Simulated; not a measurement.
# Pb2Ti2O6, PBE +U: a self-consistent calculation at fixed positions

Program: an electronic-structure code (development build), plane waves with its own PAW datasets. The cell matches entry 9011190 of the Crystallography Open Database, at 0.996 times its volume per atom.

## Input

Lengths are in Å, energies in eV and positions fractional. Keys for the starting density, mixing and convergence are left out.

```yaml
crystal:
  lattice:
    - [3.89027183, 0.0, 0.0]
    - [0.0, 7.78054366, 0.0]
    - [0.0, 0.0, 4.16593679]
  atoms:
    - { symbol: Pb, position: [0.0, 0.0, 0.0] }
    - { symbol: Pb, position: [0.0, 0.5, 0.0] }
    - { symbol: Ti, position: [0.5, 0.25, 0.54] }
    - { symbol: Ti, position: [0.5, 0.75, 0.54] }
    - { symbol: O, position: [0.5, 0.25, 0.118] }
    - { symbol: O, position: [0.5, 0.75, 0.118] }
    - { symbol: O, position: [0.5, 0.0, 0.621] }
    - { symbol: O, position: [0.5, 0.5, 0.621] }
    - { symbol: O, position: [0.0, 0.25, 0.621] }
    - { symbol: O, position: [0.0, 0.75, 0.621] }
kpoints:
  mp_grid: { grid: [5, 3, 4], shift: [0.0, 0.5, 0.0] }
magnetization:
  spin_polarized: false
scf:
  occupations: { method: gaussian, width: 0.0232 }
hamiltonian:
  pseudopotentials: { kind: paw }
  xc: pbe
  hubbard:
    projectors: all-electron-ortho-atomic
    sites: [{ species: Ti, l: d, u_eff: 4.13 }]
basis:
  ecutwfc: 420
```

## Result

- Free energy: -32217.7829 eV per cell, -3221.7783 eV per atom (its zero depends on the PAW datasets)
- Energy extrapolated to zero smearing: -32217.7829 eV per cell
- Valence electrons: 88
- k-points at the start of the run: 18
- Spin: not polarised

Electrons near each atom are the smooth valence density's integral over a sphere (radii in Å: Pb 1.40, Ti 1.40, O 0.95). The spheres may overlap, only waves up to 11 Å⁻¹ are summed, and the values aren't ionic charges.

| Atom | Electrons |
|---|---|
| Pb 1 | 11.86 |
| Pb 2 | 11.86 |
| Ti 3 | 12.00 |
| Ti 4 | 12.00 |
| O 5 | 5.73 |
| O 6 | 5.73 |
| O 7 | 5.74 |
| O 8 | 5.74 |
| O 9 | 5.74 |
| O 10 | 5.74 |

Eigenvalues of the Hubbard occupation matrices (for one spin):

- Ti 3 3d: 0.14 0.19 0.19 0.28 0.29
- Ti 4 3d: 0.14 0.19 0.19 0.28 0.29

Long-wave Fourier components of the smooth valence density, as its integral over the cell times exp(-iG·r), in electrons:

| h k l | d, Å | Re | Im |
|---|---|---|---|
| 0 0 1 | 4.166 | -5.06 | 11.6 |
| 0 2 0 | 3.890 | -8.55 | 0.00 |
| 1 0 0 | 3.890 | -8.55 | 0.00 |
| 0 2 1 | 2.843 | 20.9 | 2.48 |
| 0 2 -1 | 2.843 | 20.9 | -2.48 |
| 1 0 1 | 2.843 | 20.9 | 2.48 |
| 1 0 -1 | 2.843 | 20.9 | -2.48 |
| 1 2 0 | 2.751 | 18.3 | 0.00 |
| 1 -2 0 | 2.751 | 18.3 | 0.00 |
| 1 2 1 | 2.296 | 15.7 | -12.2 |
| 1 2 -1 | 2.296 | 15.7 | 12.2 |
| 1 -2 1 | 2.296 | 15.7 | -12.2 |
| 1 -2 -1 | 2.296 | 15.7 | 12.2 |
| 0 0 2 | 2.083 | 19.1 | -24.2 |

This state isn't known to be the ground state.
